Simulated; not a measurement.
# N4B2Sr6, RPBE: a self-consistent calculation at fixed positions

Program: an electronic-structure code (development build), plane waves with its own PAW datasets. The cell is a known structure type with other elements put in, then strained and with its atoms displaced. It was generated, and needn't be a real material.

## Input

Lengths are in Å, energies in eV and positions fractional. Keys for the starting density, mixing and convergence are left out.

```yaml
crystal:
  lattice:
    - [5.800777, -0.013918, 0.011623]
    - [-0.013918, 5.830678, 0.009689]
    - [0.013164, 0.010974, 6.652065]
  atoms:
    - { symbol: "N", position: [0.200944, 0.201027, 0.996984] }
    - { symbol: "N", position: [0.292201, 0.702843, 0.493507] }
    - { symbol: "N", position: [0.790367, 0.795672, 0.996412] }
    - { symbol: "N", position: [0.708024, 0.292758, 0.496442] }
    - { symbol: B, position: [0.998872, 0.006166, 0.993191] }
    - { symbol: B, position: [0.504106, 0.500639, 0.500341] }
    - { symbol: Sr, position: [0.998469, 0.993119, 0.508552] }
    - { symbol: Sr, position: [0.500175, 0.504406, 0.991855] }
    - { symbol: Sr, position: [0.987536, 0.500917, 0.249575] }
    - { symbol: Sr, position: [0.995642, 0.496736, 0.743775] }
    - { symbol: Sr, position: [0.500003, 0.001212, 0.247071] }
    - { symbol: Sr, position: [0.496575, 0.994247, 0.747351] }
kpoints:
  mp_grid: { grid: [3, 3, 3], shift: [0.5, 0.0, 0.0] }
magnetization:
  spin_polarized: false
scf:
  occupations: { method: fermi_dirac }
  lower_state_search: "off"
hamiltonian:
  pseudopotentials: { kind: paw }
  xc: rpbe
basis:
  ecutwfc: 420
```

## Result

- Free energy: -23161.5034 eV per cell, -1930.1253 eV per atom (its zero depends on the PAW datasets)
- Energy extrapolated to zero smearing: -23161.3869 eV per cell
- Valence electrons: 86
- k-points at the start of the run: 14
- Spin: not polarised

Electrons near each atom are the smooth valence density's integral over a sphere (radii in Å: N 1.02, B 1.15, Sr 1.40). The spheres may overlap, only waves up to 11 Å⁻¹ are summed, and the values aren't ionic charges.

| Atom | Electrons |
|---|---|
| N 1 | 4.79 |
| N 2 | 4.76 |
| N 3 | 4.76 |
| N 4 | 4.77 |
| B 5 | 2.76 |
| B 6 | 2.68 |
| Sr 7 | 8.27 |
| Sr 8 | 8.26 |
| Sr 9 | 8.19 |
| Sr 10 | 8.19 |
| Sr 11 | 8.18 |
| Sr 12 | 8.19 |

Long-wave Fourier components of the smooth valence density, as its integral over the cell times exp(-iG·r), in electrons:

| h k l | d, Å | Re | Im |
|---|---|---|---|
| 0 0 1 | 6.652 | -0.30 | 0.90 |
| 0 1 0 | 5.831 | 0.10 | 0.59 |
| 1 0 0 | 5.801 | 0.10 | 0.93 |
| 0 1 1 | 4.392 | -4.06 | 0.07 |
| 1 0 1 | 4.381 | -4.39 | 0.19 |
| 0 1 -1 | 4.378 | -3.89 | -0.38 |
| 1 0 -1 | 4.363 | -5.14 | -0.26 |
| 1 -1 0 | 4.122 | -7.78 | -0.28 |
| 1 1 0 | 4.102 | -7.58 | -1.21 |
| 1 -1 1 | 3.505 | 14.0 | 1.51 |
| 1 -1 -1 | 3.503 | 15.0 | -0.56 |
| 1 1 1 | 3.500 | -13.8 | -0.48 |
| 1 1 -1 | 3.484 | -14.2 | -1.07 |
| 0 0 2 | 3.326 | 7.62 | 0.08 |

This state isn't known to be the ground state.
